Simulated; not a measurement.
# Ru2Si2U, PBE: a self-consistent calculation at fixed positions

Program: an electronic-structure code (development build), plane waves with its own PAW datasets. The cell matches entry 1539563 of the Crystallography Open Database, at 1.043 times its volume per atom.

## Input

Lengths are in Å, energies in eV and positions fractional. Keys for the starting density, mixing and convergence are left out.

```yaml
crystal:
  lattice:
    - [-2.12768148, 2.12768148, 4.94143376]
    - [2.12768148, -2.12768148, 4.94143376]
    - [2.12768148, 2.12768148, -4.94143376]
  atoms:
    - { symbol: Ru, position: [0.75, 0.25, 0.5] }
    - { symbol: Ru, position: [0.25, 0.75, 0.5] }
    - { symbol: Si, position: [0.371, 0.371, 0.0] }
    - { symbol: Si, position: [0.629, 0.629, 0.0] }
    - { symbol: U, position: [0.0, 0.0, 0.0] }
kpoints:
  mp_grid: { grid: [5, 5, 6], shift: [0.5, 0.5, 0.0] }
magnetization:
  spin_polarized: true
scf:
  occupations: { method: methfessel_paxton, width: 0.0139 }
hamiltonian:
  pseudopotentials: { kind: paw }
  xc: pbe
basis:
  ecutwfc: 420
```

## Result

- Free energy: -27122.5742 eV per cell, -5424.5148 eV per atom (its zero depends on the PAW datasets)
- Energy extrapolated to zero smearing: -27122.5742 eV per cell
- Valence electrons: 54
- k-points at the start of the run: 48
- Spin: collinear
- Total spin moment of the cell: about 2.1 μB

Electrons near each atom are the smooth valence density's integral over a sphere (radii in Å: Ru 1.40, Si 1.40, U 1.40). The spheres may overlap, only waves up to 11 Å⁻¹ are summed, and the values aren't ionic charges. The spin moments are the program's own, from other spheres that don't overlap.

| Atom | Electrons | Spin moment, μB |
|---|---|---|
| Ru 1 | 15.31 | -0.11 |
| Ru 2 | 15.31 | -0.11 |
| Si 3 | 3.76 | -0.01 |
| Si 4 | 3.76 | -0.01 |
| U 5 | 10.74 | 2.10 |

Long-wave Fourier components of the smooth valence density, as the integral over the cell of the density times exp(-iG·r), in electrons:

| h k l | d, Å | Re | Im |
|---|---|---|---|
| 1 1 -1 | 4.941 | -17.0 | 0.00 |
| 1 0 -1 | 3.908 | 5.16 | 0.00 |
| 0 1 0 | 3.908 | 5.16 | 0.00 |
| 0 1 -1 | 3.908 | 5.16 | 0.00 |
| 1 0 0 | 3.908 | 5.16 | 0.00 |
| 0 0 1 | 3.009 | -11.8 | 0.00 |
| 1 -1 0 | 3.009 | -11.8 | 0.00 |
| 1 2 -2 | 2.605 | 5.18 | 0.00 |
| 2 1 -2 | 2.605 | 5.18 | 0.00 |
| 2 1 -1 | 2.605 | 5.18 | 0.00 |
| 1 2 -1 | 2.605 | 5.18 | 0.00 |
| 1 1 -2 | 2.570 | 20.4 | 0.00 |
| 2 0 -1 | 2.570 | 20.4 | 0.00 |
| 0 2 -1 | 2.570 | 20.4 | 0.00 |

This state isn't known to be the ground state. An open f shell has many self-consistent states, and a run often ends in a higher one.
